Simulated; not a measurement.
# KF, PBE: a self-consistent calculation at fixed positions

Program: an electronic-structure code (development build), plane waves with its own PAW datasets. The system is an isolated atom, molecule or cluster in a periodic box.

## Input

Lengths are in Å, energies in eV and positions fractional. Keys for the starting density, mixing and convergence are left out.

```yaml
crystal:
  lattice:
    - [6.533025, 0.0, 0.0]
    - [0.0, 6.185331, 0.0]
    - [0.0, 0.0, 11.792129]
  atoms:
    - { symbol: K, position: [0.222576, 0.773514, 0.928258] }
    - { symbol: F, position: [0.227598, 0.8587, 0.686225] }
kpoints:
  mp_grid: { grid: [1, 1, 1], shift: [0.0, 0.0, 0.0] }
magnetization:
  spin_polarized: false
scf:
  occupations: { method: fermi_dirac }
  lower_state_search: "off"
hamiltonian:
  pseudopotentials: { kind: paw }
  xc: pbe
basis:
  ecutwfc: 420
```

## Result

- Free energy: -2345.4937 eV per cell, -1172.7468 eV per atom (its zero depends on the PAW datasets)
- Energy extrapolated to zero smearing: -2345.4680 eV per cell
- Valence electrons: 16
- k-points at the start of the run: 1
- Spin: not polarised

Electrons near each atom are the smooth valence density's integral over a sphere (radii in Å: K 1.40, F 0.96). The spheres may overlap, only waves up to 11 Å⁻¹ are summed, and the values aren't ionic charges.

| Atom | Electrons |
|---|---|
| K 1 | 7.76 |
| F 2 | 6.57 |

Long-wave Fourier components of the smooth valence density, as its integral over the cell times exp(-iG·r), in electrons:

| h k l | d, Å | Re | Im |
|---|---|---|---|
| 0 0 1 | 11.792 | 4.23 | 10.4 |
| 1 0 0 | 6.533 | 2.27 | -14.4 |
| 0 1 0 | 6.185 | 5.56 | 12.7 |
| 0 0 2 | 5.896 | -0.49 | 0.57 |
| 1 0 1 | 5.715 | 10.2 | -2.21 |
| 1 0 -1 | 5.715 | -8.73 | -5.09 |
| 0 1 1 | 5.478 | -8.75 | 8.69 |
| 0 1 -1 | 5.478 | 7.24 | -0.31 |
| 1 1 0 | 4.492 | 12.2 | -3.24 |
| 1 -1 0 | 4.492 | -10.7 | -6.91 |
| 1 0 2 | 4.377 | 0.42 | 0.78 |
| 1 0 -2 | 4.377 | -0.32 | 0.35 |
| 0 1 2 | 4.268 | -3.65 | -1.75 |
| 0 1 -2 | 4.268 | -0.95 | 2.58 |

This state isn't known to be the ground state.
